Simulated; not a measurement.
# TbB2, PBE: a self-consistent calculation at fixed positions

Program: an electronic-structure code (development build), plane waves with its own PAW datasets. The cell is a known structure type with other elements put in, then strained and with its atoms displaced. It was generated, and needn't be a real material.

## Input

Lengths are in Å, energies in eV and positions fractional. Keys for the starting density, mixing and convergence are left out.

```yaml
crystal:
  lattice:
    - [1.54703, 2.870807, 0.035801]
    - [-1.521324, 2.855966, 0.003289]
    - [0.037898, 0.026307, 3.905091]
  atoms:
    - { symbol: Tb, position: [0.976855, 0.030366, 0.050881] }
    - { symbol: B, position: [0.423866, 0.217746, 0.463223] }
    - { symbol: B, position: [0.675457, 0.642829, 0.548642] }
kpoints:
  mp_grid: { grid: [7, 7, 5], shift: [0.5, 0.5, 0.5] }
magnetization:
  spin_polarized: true
scf:
  occupations: { method: fermi_dirac, width: 0.0708 }
hamiltonian:
  pseudopotentials: { kind: paw }
  xc: pbe
basis:
  ecutwfc: 420
```

## Result

- Free energy: -10255.8546 eV per cell, -3418.6182 eV per atom (its zero depends on the PAW datasets)
- Energy extrapolated to zero smearing: -10255.8202 eV per cell
- Valence electrons: 25
- k-points at the start of the run: 123
- Spin: collinear
- Total spin moment of the cell: about 6.2 μB

Electrons near each atom are the smooth valence density's integral over a sphere (radii in Å: Tb 1.40, B 1.15). The spheres may overlap, only waves up to 11 Å⁻¹ are summed, and the values aren't ionic charges. The spin moments are the program's own, from other spheres that don't overlap.

| Atom | Electrons | Spin moment, μB |
|---|---|---|
| Tb 1 | 17.19 | 5.93 |
| B 2 | 3.23 | -0.01 |
| B 3 | 3.12 | 0.00 |

Long-wave Fourier components of the smooth valence density, as the integral over the cell of the density times exp(-iG·r), in electrons:

| h k l | d, Å | Re | Im |
|---|---|---|---|
| 0 0 1 | 3.904 | 9.31 | -4.23 |
| 1 1 0 | 2.863 | 9.64 | -0.68 |
| 1 0 0 | 2.715 | 8.79 | 2.09 |
| 0 1 0 | 2.694 | 9.86 | -2.24 |
| 1 1 1 | 2.324 | 9.75 | -3.11 |
| 1 1 -1 | 2.294 | 8.99 | 2.47 |
| 1 0 1 | 2.255 | 9.34 | -1.77 |
| 0 1 -1 | 2.229 | 9.19 | 1.43 |
| 0 1 1 | 2.206 | 7.27 | -4.16 |
| 1 0 -1 | 2.204 | 8.86 | 3.40 |
| 0 0 2 | 1.952 | 6.52 | -4.32 |
| 2 1 0 | 1.627 | 5.66 | 0.47 |
| 1 1 2 | 1.623 | 3.92 | -3.45 |
| 1 2 0 | 1.614 | 5.23 | -1.18 |

This state isn't known to be the ground state. An open f shell has many self-consistent states, and a run often ends in a higher one.
